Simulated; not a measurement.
# S2KNi2Ba2PdO3, a composed functional: a self-consistent calculation at fixed positions

Program: an electronic-structure code (development build), plane waves with its own PAW datasets. The cell is a stack of two films. It was generated, and needn't be a real material.

## Input

Lengths are in Å, energies in eV and positions fractional. Keys for the starting density, mixing and convergence are left out.

```yaml
crystal:
  lattice:
    - [3.704801, 0.02459, 0.016514]
    - [0.025376, 3.901619, 0.013978]
    - [0.060742, 0.049819, 13.937127]
  atoms:
    - { symbol: S, position: [0.938017, 0.752537, 0.391276] }
    - { symbol: S, position: [0.937112, 0.731107, 0.147973] }
    - { symbol: K, position: [0.43737, 0.25472, 0.255243] }
    - { symbol: Ni, position: [0.920516, 0.270039, 0.042503] }
    - { symbol: Ni, position: [0.466755, 0.7751, 0.041638] }
    - { symbol: Ba, position: [0.210768, 0.91539, 0.576202] }
    - { symbol: Ba, position: [0.25501, 0.903168, 0.86592] }
    - { symbol: Pd, position: [0.747806, 0.429366, 0.708774] }
    - { symbol: O, position: [0.731615, 0.976764, 0.710298] }
    - { symbol: O, position: [0.798354, 0.394044, 0.861234] }
    - { symbol: O, position: [0.701883, 0.419123, 0.567756] }
kpoints:
  mp_grid: { grid: [5, 5, 2], shift: [0.5, 0.5, 0.5] }
magnetization:
  spin_polarized: false
scf:
  occupations: { method: fermi_dirac }
  lower_state_search: "off"
hamiltonian:
  pseudopotentials: { kind: paw }
  xc: { exchange: { rpbe: 0.35, b88: 0.65 }, correlation: pbe }
basis:
  ecutwfc: 420
```

## Result

- Free energy: -35678.4074 eV per cell, -3243.4916 eV per atom (its zero depends on the PAW datasets)
- Energy extrapolated to zero smearing: -35678.2294 eV per cell
- Valence electrons: 113
- k-points at the start of the run: 25
- Spin: not polarised

Electrons near each atom are the smooth valence density's integral over a sphere (radii in Å: S 1.32, K 1.40, Ni 1.38, Ba 1.40, Pd 1.40, O 0.95). The spheres may overlap, only waves up to 11 Å⁻¹ are summed, and the values aren't ionic charges.

| Atom | Electrons |
|---|---|
| S 1 | 5.07 |
| S 2 | 5.33 |
| K 3 | 7.88 |
| Ni 4 | 17.37 |
| Ni 5 | 17.55 |
| Ba 6 | 7.51 |
| Ba 7 | 7.52 |
| Pd 8 | 17.93 |
| O 9 | 5.79 |
| O 10 | 5.59 |
| O 11 | 5.59 |

Long-wave Fourier components of the smooth valence density, as its integral over the cell times exp(-iG·r), in electrons:

| h k l | d, Å | Re | Im |
|---|---|---|---|
| 0 0 1 | 13.937 | 23.2 | 14.9 |
| 0 0 2 | 6.968 | 8.32 | -24.5 |
| 0 0 3 | 4.646 | 22.7 | -18.0 |
| 0 1 0 | 3.901 | -7.28 | -4.10 |
| 0 1 1 | 3.764 | 6.41 | -5.83 |
| 0 1 -1 | 3.750 | -1.60 | 7.04 |
| 1 0 0 | 3.704 | -0.24 | 22.7 |
| 1 0 1 | 3.588 | -17.2 | 0.21 |
| 1 0 -1 | 3.572 | 16.1 | -2.64 |
| 0 0 4 | 3.484 | 12.1 | -19.6 |
| 0 1 2 | 3.414 | 4.29 | 12.8 |
| 0 1 -2 | 3.394 | 7.76 | 5.96 |
| 1 0 2 | 3.283 | 13.6 | -6.80 |
| 1 0 -2 | 3.259 | -6.56 | -11.3 |

This state isn't known to be the ground state.
